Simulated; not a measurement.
# O2Y2H2, a composed functional: a self-consistent calculation at fixed positions

Program: an electronic-structure code (development build), plane waves with its own PAW datasets. The cell is a known structure type with other elements put in, at an estimated volume. It was generated, and needn't be a real material.

## Input

Lengths are in Å, energies in eV and positions fractional. Keys for the starting density, mixing and convergence are left out.

```yaml
crystal:
  lattice:
    - [3.597354, 0.0, 0.0]
    - [0.0, 3.591069, 0.0]
    - [1.440984, 0.0, 5.979727]
  atoms:
    - { symbol: O, position: [0.937, 0.25, 0.227] }
    - { symbol: O, position: [0.063, 0.75, 0.773] }
    - { symbol: "Y", position: [0.491, 0.25, 0.829] }
    - { symbol: "Y", position: [0.509, 0.75, 0.171] }
    - { symbol: H, position: [0.668, 0.25, 0.386] }
    - { symbol: H, position: [0.332, 0.75, 0.614] }
kpoints:
  mp_grid: { grid: [5, 5, 3], shift: [0.5, 0.0, 0.0] }
magnetization:
  spin_polarized: false
scf:
  occupations: { method: cold, width: 0.0303 }
  lower_state_search: "off"
hamiltonian:
  pseudopotentials: { kind: paw }
  xc: { exchange: r2scan, correlation: pbe }
basis:
  ecutwfc: 500
```

## Result

- Free energy: -8887.0486 eV per cell, -1481.1748 eV per atom (its zero depends on the PAW datasets)
- Energy extrapolated to zero smearing: -8887.0483 eV per cell
- Valence electrons: 36
- k-points at the start of the run: 24
- Spin: not polarised

Electrons near each atom are the smooth valence density's integral over a sphere (radii in Å: O 0.95, Y 1.40, H 0.66). The spheres may overlap, only waves up to 11 Å⁻¹ are summed, and the values aren't ionic charges.

| Atom | Electrons |
|---|---|
| O 1 | 5.70 |
| O 2 | 5.70 |
| Y 3 | 9.06 |
| Y 4 | 9.06 |
| H 5 | 0.68 |
| H 6 | 0.68 |

Long-wave Fourier components of the smooth valence density, as its integral over the cell times exp(-iG·r), in electrons:

| h k l | d, Å | Re | Im |
|---|---|---|---|
| 0 0 1 | 5.980 | 8.55 | 0.00 |
| 1 0 0 | 3.497 | -4.32 | 0.00 |
| 1 0 1 | 3.384 | 1.09 | 0.00 |
| 0 1 1 | 3.079 | -0.41 | 0.00 |
| 0 1 -1 | 3.079 | 0.41 | 0.00 |
| 0 0 2 | 2.990 | -13.9 | 0.00 |
| 1 0 -1 | 2.751 | -7.32 | 0.00 |
| 1 0 2 | 2.592 | -2.08 | 0.00 |
| 1 1 0 | 2.505 | 3.26 | 0.00 |
| 1 -1 0 | 2.505 | -3.26 | 0.00 |
| 1 1 1 | 2.463 | -14.2 | 0.00 |
| 1 -1 1 | 2.463 | 14.2 | 0.00 |
| 0 1 2 | 2.298 | 4.80 | 0.00 |
| 0 1 -2 | 2.298 | -4.80 | 0.00 |

This state isn't known to be the ground state.
